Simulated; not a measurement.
# Ti4Er6Cu6, a composed functional: a self-consistent calculation at fixed positions

Program: an electronic-structure code (development build), plane waves with its own PAW datasets. The cell is a known structure type with other elements put in, at an estimated volume. It was generated, and needn't be a real material.

## Input

Lengths are in Å, energies in eV and positions fractional. Keys for the starting density, mixing and convergence are left out.

```yaml
crystal:
  lattice:
    - [8.203296, 0.0, 0.0]
    - [-4.101648, 7.104267, 0.0]
    - [0.0, 0.0, 5.705385]
  atoms:
    - { symbol: Ti, position: [0.3333, 0.6667, 0.0] }
    - { symbol: Ti, position: [0.6666, 0.3333, 0.5] }
    - { symbol: Ti, position: [0.6667, 0.3333, 0.0] }
    - { symbol: Ti, position: [0.3334, 0.6667, 0.5] }
    - { symbol: Er, position: [0.239, 0.0, 0.25] }
    - { symbol: Er, position: [0.239, 0.239, 0.75] }
    - { symbol: Er, position: [0.0, 0.239, 0.25] }
    - { symbol: Er, position: [0.761, 0.0, 0.75] }
    - { symbol: Er, position: [0.761, 0.761, 0.25] }
    - { symbol: Er, position: [0.0, 0.761, 0.75] }
    - { symbol: Cu, position: [0.61, 0.0, 0.25] }
    - { symbol: Cu, position: [0.61, 0.61, 0.75] }
    - { symbol: Cu, position: [0.0, 0.61, 0.25] }
    - { symbol: Cu, position: [0.39, 0.0, 0.75] }
    - { symbol: Cu, position: [0.39, 0.39, 0.25] }
    - { symbol: Cu, position: [0.0, 0.39, 0.75] }
kpoints:
  mp_grid: { grid: [3, 3, 3], shift: [0.0, 0.0, 0.0] }
magnetization:
  spin_polarized: false
scf:
  occupations: { method: fermi_dirac }
  lower_state_search: "off"
hamiltonian:
  pseudopotentials: { kind: paw }
  xc: { exchange: b88, correlation: pbe }
basis:
  ecutwfc: 420
```

## Result

- Free energy: -122534.7283 eV per cell, -7658.4205 eV per atom (its zero depends on the PAW datasets)
- Energy extrapolated to zero smearing: -122532.9621 eV per cell
- Valence electrons: 294
- k-points at the start of the run: 10
- Spin: not polarised

Electrons near each atom are the smooth valence density's integral over a sphere (radii in Å: Ti 1.40, Er 1.40, Cu 1.40). The spheres may overlap, only waves up to 11 Å⁻¹ are summed, and the values aren't ionic charges.

| Atom | Electrons |
|---|---|
| Ti 1 | 10.64 |
| Ti 2 | 10.64 |
| Ti 3 | 10.64 |
| Ti 4 | 10.64 |
| Er 5 | 20.07 |
| Er 6 | 20.07 |
| Er 7 | 20.07 |
| Er 8 | 20.07 |
| Er 9 | 20.07 |
| Er 10 | 20.07 |
| Cu 11 | 18.53 |
| Cu 12 | 18.53 |
| Cu 13 | 18.53 |
| Cu 14 | 18.53 |
| Cu 15 | 18.53 |
| Cu 16 | 18.53 |

Long-wave Fourier components of the smooth valence density, as its integral over the cell times exp(-iG·r), in electrons:

| h k l | d, Å | Re | Im |
|---|---|---|---|
| 0 1 0 | 7.104 | 4.61 | 0.00 |
| 1 0 0 | 7.104 | 4.60 | 0.00 |
| 1 -1 0 | 7.104 | 4.60 | 0.00 |
| 1 1 0 | 4.102 | -37.7 | 0.00 |
| 1 -2 0 | 4.102 | -37.7 | 0.00 |
| 2 -1 0 | 4.102 | -37.7 | 0.00 |
| 0 2 0 | 3.552 | -5.09 | 0.00 |
| 2 0 0 | 3.552 | -5.08 | 0.00 |
| 2 -2 0 | 3.552 | -5.08 | 0.00 |
| 1 1 1 | 3.330 | 11.3 | 0.00 |
| 1 1 -1 | 3.330 | -11.3 | 0.00 |
| 1 -2 1 | 3.330 | 11.3 | 0.00 |
| 1 -2 -1 | 3.330 | -11.3 | 0.00 |
| 2 -1 1 | 3.330 | -11.3 | 0.00 |

This state isn't known to be the ground state.
